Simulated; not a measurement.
# Cs2GeBr6, PBE: a self-consistent calculation at fixed positions

Program: an electronic-structure code (development build), plane waves with its own PAW datasets. The cell is a known structure type with other elements put in, then strained and with its atoms displaced. It was generated, and needn't be a real material.

## Input

Lengths are in Å, energies in eV and positions fractional. Keys for the starting density, mixing and convergence are left out.

```yaml
crystal:
  lattice:
    - [-0.096359, 5.238344, 5.207751]
    - [5.348322, -0.114577, 5.22597]
    - [5.283204, 5.191445, -0.049459]
  atoms:
    - { symbol: Cs, position: [0.233176, 0.25525, 0.259829] }
    - { symbol: Cs, position: [0.75381, 0.773718, 0.73927] }
    - { symbol: Ge, position: [0.000518, 0.008747, 0.006373] }
    - { symbol: Br, position: [0.756877, 0.221536, 0.243308] }
    - { symbol: Br, position: [0.232857, 0.759051, 0.228299] }
    - { symbol: Br, position: [0.2532, 0.75442, 0.754644] }
    - { symbol: Br, position: [0.782003, 0.213772, 0.773694] }
    - { symbol: Br, position: [0.218092, 0.267377, 0.767728] }
    - { symbol: Br, position: [0.773181, 0.779224, 0.250111] }
kpoints:
  mp_grid: { grid: [3, 3, 3], shift: [0.5, 0.0, 0.5] }
magnetization:
  spin_polarized: false
scf:
  occupations: { method: fermi_dirac }
  lower_state_search: "off"
hamiltonian:
  pseudopotentials: { kind: paw }
  xc: pbe
basis:
  ecutwfc: 420
```

## Result

- Free energy: -32345.1570 eV per cell, -3593.9063 eV per atom (its zero depends on the PAW datasets)
- Energy extrapolated to zero smearing: -32345.1564 eV per cell
- Valence electrons: 74
- k-points at the start of the run: 14
- Spin: not polarised

Electrons near each atom are the smooth valence density's integral over a sphere (radii in Å: Cs 1.40, Ge 1.40, Br 1.40). The spheres may overlap, only waves up to 11 Å⁻¹ are summed, and the values aren't ionic charges.

| Atom | Electrons |
|---|---|
| Cs 1 | 6.69 |
| Cs 2 | 6.69 |
| Ge 3 | 13.05 |
| Br 4 | 6.13 |
| Br 5 | 6.11 |
| Br 6 | 6.05 |
| Br 7 | 6.12 |
| Br 8 | 6.09 |
| Br 9 | 6.14 |

Long-wave Fourier components of the smooth valence density, as its integral over the cell times exp(-iG·r), in electrons:

| h k l | d, Å | Re | Im |
|---|---|---|---|
| 0 1 0 | 6.186 | 16.4 | -0.51 |
| 1 0 0 | 6.156 | 17.1 | -0.07 |
| 0 0 1 | 6.087 | 14.2 | -0.50 |
| 1 1 1 | 6.010 | 16.4 | -1.28 |
| 0 1 1 | 5.362 | 10.2 | -2.24 |
| 1 0 1 | 5.270 | 10.8 | -1.08 |
| 1 1 0 | 5.241 | 10.7 | 1.98 |
| 1 -1 0 | 3.817 | 11.5 | 5.00 |
| 1 0 -1 | 3.760 | 11.2 | 0.07 |
| 0 1 -1 | 3.741 | 11.4 | -0.40 |
| 1 2 1 | 3.736 | 11.6 | -0.39 |
| 1 1 2 | 3.703 | 11.2 | -4.24 |
| 2 1 1 | 3.692 | 11.8 | 0.22 |
| 1 -1 -1 | 3.250 | 10.6 | 1.14 |

This state isn't known to be the ground state.
